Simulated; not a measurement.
# Pt2CrK, HSE06: a self-consistent calculation at fixed positions

Program: an electronic-structure code (development build), plane waves with its own PAW datasets. The cell is a known structure type with other elements put in, at an estimated volume. It was generated, and needn't be a real material.

## Input

Lengths are in Å, energies in eV and positions fractional. Keys for the starting density, mixing and convergence are left out.

```yaml
crystal:
  lattice:
    - [0.0, 3.560319, 0.0]
    - [3.083621, -1.78016, 0.0]
    - [-1.026397, 1.78016, -6.923758]
  atoms:
    - { symbol: Pt, position: [0.77273, 0.72715, 0.18169] }
    - { symbol: Pt, position: [0.22727, 0.27285, 0.81831] }
    - { symbol: Cr, position: [0.5, 0.0, 0.0] }
    - { symbol: K, position: [0.0, 0.5, 0.5] }
kpoints:
  mp_grid: { grid: [4, 4, 2], shift: [0, 0, 0] }
magnetization:
  spin_polarized: false
scf:
  occupations: { method: gaussian, width: 0.032 }
hamiltonian:
  pseudopotentials: { kind: paw }
  xc: hse06
basis:
  ecutwfc: 420
```

## Result

The hybrid ran on the mesh above. Its free energy and density were then corrected to a 6×6×3 mesh, by adding the change that a PBE run showed between the two meshes.

- Free energy: -29962.2910 eV per cell, -7490.5727 eV per atom (its zero depends on the PAW datasets)
- Valence electrons: 59
- k-points at the start of the run: 20
- Spin: not polarised

Electrons near each atom are the smooth valence density's integral over a sphere (radii in Å: Pt 1.40, Cr 1.40, K 1.40). The spheres may overlap, only waves up to 11 Å⁻¹ are summed, and the values aren't ionic charges.

| Atom | Electrons |
|---|---|
| Pt 1 | 17.15 |
| Pt 2 | 17.15 |
| Cr 3 | 13.97 |
| K 4 | 8.00 |

Long-wave Fourier components of the smooth valence density, as its integral over the cell times exp(-iG·r), in electrons:

| h k l | d, Å | Re | Im |
|---|---|---|---|
| 0 0 1 | 6.924 | 18.6 | 0.00 |
| 0 0 2 | 3.462 | -0.25 | 0.00 |
| 0 1 0 | 3.050 | 1.14 | 0.00 |
| 1 0 0 | 3.050 | -1.15 | 0.00 |
| 1 -1 1 | 3.050 | -1.17 | 0.00 |
| 1 0 1 | 2.956 | 6.43 | 0.00 |
| 1 -1 0 | 2.956 | 6.43 | 0.00 |
| 0 1 -1 | 2.956 | -6.44 | 0.00 |
| 0 1 1 | 2.652 | 29.0 | 0.00 |
| 1 0 -1 | 2.651 | -29.1 | 0.00 |
| 1 -1 2 | 2.651 | -29.0 | 0.00 |
| 1 0 2 | 2.476 | 7.72 | 0.00 |
| 1 -1 -1 | 2.476 | 7.66 | 0.00 |
| 0 1 -2 | 2.476 | -7.67 | 0.00 |

This state isn't known to be the ground state.
